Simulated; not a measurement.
# IZn4As3, r2SCAN: a self-consistent calculation at fixed positions

Program: an electronic-structure code (development build), plane waves with its own PAW datasets. The cell is a known structure type with other elements put in, then strained and with its atoms displaced. It was generated, and needn't be a real material.

## Input

Lengths are in Å, energies in eV and positions fractional. Keys for the starting density, mixing and convergence are left out.

```yaml
crystal:
  lattice:
    - [4.251532, -0.020227, -0.01115]
    - [-0.020227, 4.265371, -0.108942]
    - [-0.027677, -0.270434, 10.612356]
  atoms:
    - { symbol: I, position: [0.97106, 0.965515, 0.496948] }
    - { symbol: Zn, position: [0.021447, 0.491739, 0.124919] }
    - { symbol: Zn, position: [0.466358, 0.041421, 0.18288] }
    - { symbol: Zn, position: [0.007346, 0.532377, 0.840975] }
    - { symbol: Zn, position: [0.449236, 0.007149, 0.845668] }
    - { symbol: As, position: [0.546507, 0.47492, 0.279848] }
    - { symbol: As, position: [0.52613, 0.492209, 0.693669] }
    - { symbol: As, position: [0.009575, 0.951505, 0.987915] }
kpoints:
  mp_grid: { grid: [4, 4, 2], shift: [0.0, 0.0, 0.0] }
magnetization:
  spin_polarized: false
scf:
  occupations: { method: fermi_dirac }
  lower_state_search: "off"
hamiltonian:
  pseudopotentials: { kind: paw }
  xc: r2scan
basis:
  ecutwfc: 500
```

## Result

- Free energy: -35423.1861 eV per cell, -4427.8983 eV per atom (its zero depends on the PAW datasets)
- Energy extrapolated to zero smearing: -35423.1070 eV per cell
- Valence electrons: 110
- k-points at the start of the run: 20
- Spin: not polarised

Electrons near each atom are the smooth valence density's integral over a sphere (radii in Å: I 1.40, Zn 1.40, As 1.40). The spheres may overlap, only waves up to 11 Å⁻¹ are summed, and the values aren't ionic charges.

| Atom | Electrons |
|---|---|
| I 1 | 14.96 |
| Zn 2 | 11.18 |
| Zn 3 | 11.41 |
| Zn 4 | 11.29 |
| Zn 5 | 11.18 |
| As 6 | 14.14 |
| As 7 | 13.80 |
| As 8 | 14.25 |

Long-wave Fourier components of the smooth valence density, as its integral over the cell times exp(-iG·r), in electrons:

| h k l | d, Å | Re | Im |
|---|---|---|---|
| 0 0 1 | 10.602 | 16.1 | 0.67 |
| 0 0 2 | 5.301 | -9.99 | -0.14 |
| 0 1 0 | 4.261 | -0.03 | 2.40 |
| 1 0 0 | 4.251 | 1.85 | 0.12 |
| 0 1 -1 | 4.025 | 8.01 | 1.45 |
| 1 0 -1 | 3.954 | 6.75 | -11.1 |
| 1 0 1 | 3.938 | 10.2 | -4.59 |
| 0 1 1 | 3.886 | -2.75 | 0.28 |
| 0 0 3 | 3.534 | -18.2 | 5.51 |
| 0 1 -2 | 3.407 | 37.9 | 0.64 |
| 1 0 -2 | 3.326 | 43.7 | -3.49 |
| 1 0 2 | 3.308 | 44.4 | 2.50 |
| 0 1 2 | 3.241 | 29.3 | 16.1 |
| 1 -1 0 | 3.024 | 6.51 | -17.2 |

This state isn't known to be the ground state.
